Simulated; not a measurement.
# SbF6Cs, PBE: a self-consistent calculation at fixed positions

Program: an electronic-structure code (development build), plane waves with its own PAW datasets. The cell is a known structure type with other elements put in, then strained and with its atoms displaced. It was generated, and needn't be a real material.

## Input

Lengths are in Å, energies in eV and positions fractional. Keys for the starting density, mixing and convergence are left out.

```yaml
crystal:
  lattice:
    - [0.00823, 4.493464, 4.465099]
    - [4.462038, -0.010318, 4.483646]
    - [4.457215, 4.507188, -0.005495]
  atoms:
    - { symbol: Sb, position: [0.99193, 0.986121, 0.01471] }
    - { symbol: F, position: [0.781305, 0.236971, 0.214227] }
    - { symbol: F, position: [0.198469, 0.794015, 0.226503] }
    - { symbol: F, position: [0.213095, 0.795623, 0.780732] }
    - { symbol: F, position: [0.756365, 0.223418, 0.786451] }
    - { symbol: F, position: [0.232187, 0.198724, 0.818449] }
    - { symbol: F, position: [0.739205, 0.798859, 0.233337] }
    - { symbol: Cs, position: [0.477621, 0.500417, 0.512634] }
kpoints:
  mp_grid: { grid: [4, 4, 4], shift: [0.5, 0.5, 0.5] }
magnetization:
  spin_polarized: false
scf:
  occupations: { method: fermi_dirac }
  lower_state_search: "off"
hamiltonian:
  pseudopotentials: { kind: paw }
  xc: pbe
basis:
  ecutwfc: 420
```

## Result

- Free energy: -17007.0884 eV per cell, -2125.8861 eV per atom (its zero depends on the PAW datasets)
- Energy extrapolated to zero smearing: -17007.0884 eV per cell
- Valence electrons: 66
- k-points at the start of the run: 32
- Spin: not polarised

Electrons near each atom are the smooth valence density's integral over a sphere (radii in Å: Sb 1.40, F 0.96, Cs 1.40). The spheres may overlap, only waves up to 11 Å⁻¹ are summed, and the values aren't ionic charges.

| Atom | Electrons |
|---|---|
| Sb 1 | 13.67 |
| F 2 | 6.69 |
| F 3 | 6.74 |
| F 4 | 6.73 |
| F 5 | 6.66 |
| F 6 | 6.69 |
| F 7 | 6.69 |
| Cs 8 | 6.83 |

Long-wave Fourier components of the smooth valence density, as its integral over the cell times exp(-iG·r), in electrons:

| h k l | d, Å | Re | Im |
|---|---|---|---|
| 0 1 0 | 5.185 | 14.9 | 0.54 |
| 0 0 1 | 5.178 | 14.2 | -1.19 |
| 1 1 1 | 5.169 | 10.8 | -0.01 |
| 1 0 0 | 5.157 | 11.1 | 0.20 |
| 1 0 1 | 4.505 | 29.5 | -1.78 |
| 1 1 0 | 4.477 | 29.4 | 1.07 |
| 0 1 1 | 4.455 | 29.7 | -2.68 |
| 0 1 -1 | 3.184 | 3.86 | -0.93 |
| 1 1 2 | 3.169 | 2.07 | -2.49 |
| 2 1 1 | 3.167 | 1.75 | -1.30 |
| 1 -1 0 | 3.167 | 2.61 | -2.20 |
| 1 2 1 | 3.163 | 2.69 | 3.67 |
| 1 0 -1 | 3.154 | 2.49 | 1.34 |
| 1 -1 1 | 2.717 | 7.21 | -2.29 |

This state isn't known to be the ground state.
